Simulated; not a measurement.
# Te3SeO4Cd6, PBE: a self-consistent calculation at fixed positions

Program: an electronic-structure code (development build), plane waves with its own PAW datasets. The cell is a crystal's, with a point defect. It was generated, and needn't be a real material.

## Input

Lengths are in Å, energies in eV and positions fractional. Keys for the starting density, mixing and convergence are left out.

```yaml
crystal:
  lattice:
    - [-4.379279, 4.379227, 4.350778]
    - [4.327663, -4.342208, 4.262143]
    - [4.482545, 4.445474, -4.313759]
  atoms:
    - { symbol: Te, position: [0.546884, 0.550587, 0.545919] }
    - { symbol: Te, position: [0.502585, 0.004053, 0.960837] }
    - { symbol: Te, position: [0.956167, 0.505687, 0.997151] }
    - { symbol: Se, position: [0.006663, 0.960921, 0.503826] }
    - { symbol: O, position: [0.042859, 0.036098, 0.041472] }
    - { symbol: O, position: [0.49565, 0.001516, 0.463713] }
    - { symbol: O, position: [0.460614, 0.497839, 0.99991] }
    - { symbol: O, position: [0.002253, 0.459138, 0.502853] }
    - { symbol: Cd, position: [0.249109, 0.549696, 0.299394] }
    - { symbol: Cd, position: [0.751613, 0.943774, 0.199894] }
    - { symbol: Cd, position: [0.305355, 0.255801, 0.558581] }
    - { symbol: Cd, position: [0.194456, 0.747596, 0.945519] }
    - { symbol: Cd, position: [0.557897, 0.305484, 0.252076] }
    - { symbol: Cd, position: [0.942505, 0.194532, 0.753343] }
kpoints:
  mp_grid: { grid: [3, 3, 3], shift: [0.0, 0.5, 0.0] }
magnetization:
  spin_polarized: false
scf:
  occupations: { method: gaussian, width: 0.0103 }
  lower_state_search: "off"
hamiltonian:
  pseudopotentials: { kind: paw }
  xc: pbe
basis:
  ecutwfc: 420
```

## Result

- Free energy: -78188.7854 eV per cell, -5584.9132 eV per atom (its zero depends on the PAW datasets)
- Energy extrapolated to zero smearing: -78188.7848 eV per cell
- Valence electrons: 208
- k-points at the start of the run: 14
- Spin: not polarised

Electrons near each atom are the smooth valence density's integral over a sphere (radii in Å: Te 1.40, Se 1.40, O 0.95, Cd 1.40). The spheres may overlap, only waves up to 11 Å⁻¹ are summed, and the values aren't ionic charges.

| Atom | Electrons |
|---|---|
| Te 1 | 14.48 |
| Te 2 | 14.50 |
| Te 3 | 14.54 |
| Se 4 | 15.25 |
| O 5 | 5.29 |
| O 6 | 5.29 |
| O 7 | 5.30 |
| O 8 | 5.29 |
| Cd 9 | 18.91 |
| Cd 10 | 18.82 |
| Cd 11 | 18.92 |
| Cd 12 | 19.06 |
| Cd 13 | 18.94 |
| Cd 14 | 18.83 |

Long-wave Fourier components of the smooth valence density, as its integral over the cell times exp(-iG·r), in electrons:

| h k l | d, Å | Re | Im |
|---|---|---|---|
| 0 0 1 | 6.308 | -0.11 | -16.4 |
| 1 0 -1 | 6.195 | -0.22 | -17.5 |
| 1 0 0 | 6.190 | 0.97 | -16.7 |
| 1 -1 0 | 6.161 | 1.13 | 16.6 |
| 0 1 -1 | 6.136 | -1.25 | 17.3 |
| 0 1 0 | 6.121 | -0.22 | -16.8 |
| 1 -1 1 | 4.411 | -52.4 | -0.27 |
| 1 -1 -1 | 4.404 | -52.7 | -0.52 |
| 1 1 -1 | 4.306 | -51.1 | 1.21 |
| 1 0 -2 | 3.621 | -13.4 | -31.6 |
| 1 0 1 | 3.618 | 15.9 | 29.9 |
| 0 1 -2 | 3.611 | 16.9 | 30.8 |
| 0 1 1 | 3.602 | 15.0 | 29.6 |
| 2 -1 0 | 3.576 | -14.8 | 28.4 |

This state isn't known to be the ground state.
